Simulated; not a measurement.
# BaGaHSn, PBE with spin-orbit coupling: a self-consistent calculation at fixed positions

Program: an electronic-structure code (development build), plane waves with its own PAW datasets. The cell is strained, with displaced atoms. It was generated, and needn't be a real material.

## Input

Lengths are in Å, energies in eV and positions fractional. Keys for the starting density, mixing and convergence are left out.

```yaml
crystal:
  lattice:
    - [4.669828, 0.155876, -0.020209]
    - [-2.199922, 3.948796, -0.059595]
    - [-0.023485, -0.093528, 5.390591]
  atoms:
    - { symbol: Ba, position: [0.994694, 0.009551, 0.001874] }
    - { symbol: Ga, position: [0.649459, 0.293722, 0.568555] }
    - { symbol: H, position: [0.646685, 0.34406, 0.851745] }
    - { symbol: Sn, position: [0.360342, 0.691276, 0.454194] }
kpoints:
  mp_grid: { grid: [4, 5, 4], shift: [0.0, 0.0, 0.0] }
magnetization:
  noncollinear: true
  spin_orbit: true
scf:
  occupations: { method: fermi_dirac }
hamiltonian:
  pseudopotentials: { kind: paw_fr }
  xc: pbe
basis:
  ecutwfc: 420
```

## Result

- Free energy: -15781.1728 eV per cell, -3945.2932 eV per atom (its zero depends on the PAW datasets)
- Energy extrapolated to zero smearing: -15781.1668 eV per cell
- Valence electrons: 38
- k-points at the start of the run: 42
- Spin: spinor wavefunctions, with every site's spin moment under 0.01 μB

Electrons near each atom are the smooth valence density's integral over a sphere (radii in Å: Ba 1.40, Ga 1.40, H 0.66, Sn 1.40). The spheres may overlap, only waves up to 11 Å⁻¹ are summed, and the values aren't ionic charges.

| Atom | Electrons |
|---|---|
| Ba 1 | 7.35 |
| Ga 2 | 12.24 |
| H 3 | 0.71 |
| Sn 4 | 12.35 |

Long-wave Fourier components of the smooth valence density, as its integral over the cell times exp(-iG·r), in electrons:

| h k l | d, Å | Re | Im |
|---|---|---|---|
| 0 0 1 | 5.388 | -14.1 | 2.09 |
| 1 0 0 | 4.154 | -7.98 | 1.38 |
| 0 1 0 | 4.018 | -1.82 | -1.53 |
| 1 -1 0 | 3.921 | -6.50 | 0.34 |
| 1 0 -1 | 3.329 | 20.1 | 1.16 |
| 0 1 -1 | 3.275 | 2.39 | 0.40 |
| 1 0 1 | 3.253 | 8.41 | -1.18 |
| 1 -1 1 | 3.187 | 18.7 | -1.99 |
| 0 1 1 | 3.170 | 15.3 | -0.56 |
| 1 -1 -1 | 3.154 | 6.98 | 0.92 |
| 0 0 2 | 2.694 | 14.2 | -1.90 |
| 1 1 0 | 2.393 | 16.1 | 0.68 |
| 2 -1 0 | 2.331 | 16.3 | -1.00 |
| 1 0 -2 | 2.285 | -11.2 | -0.92 |

This state isn't known to be the ground state.
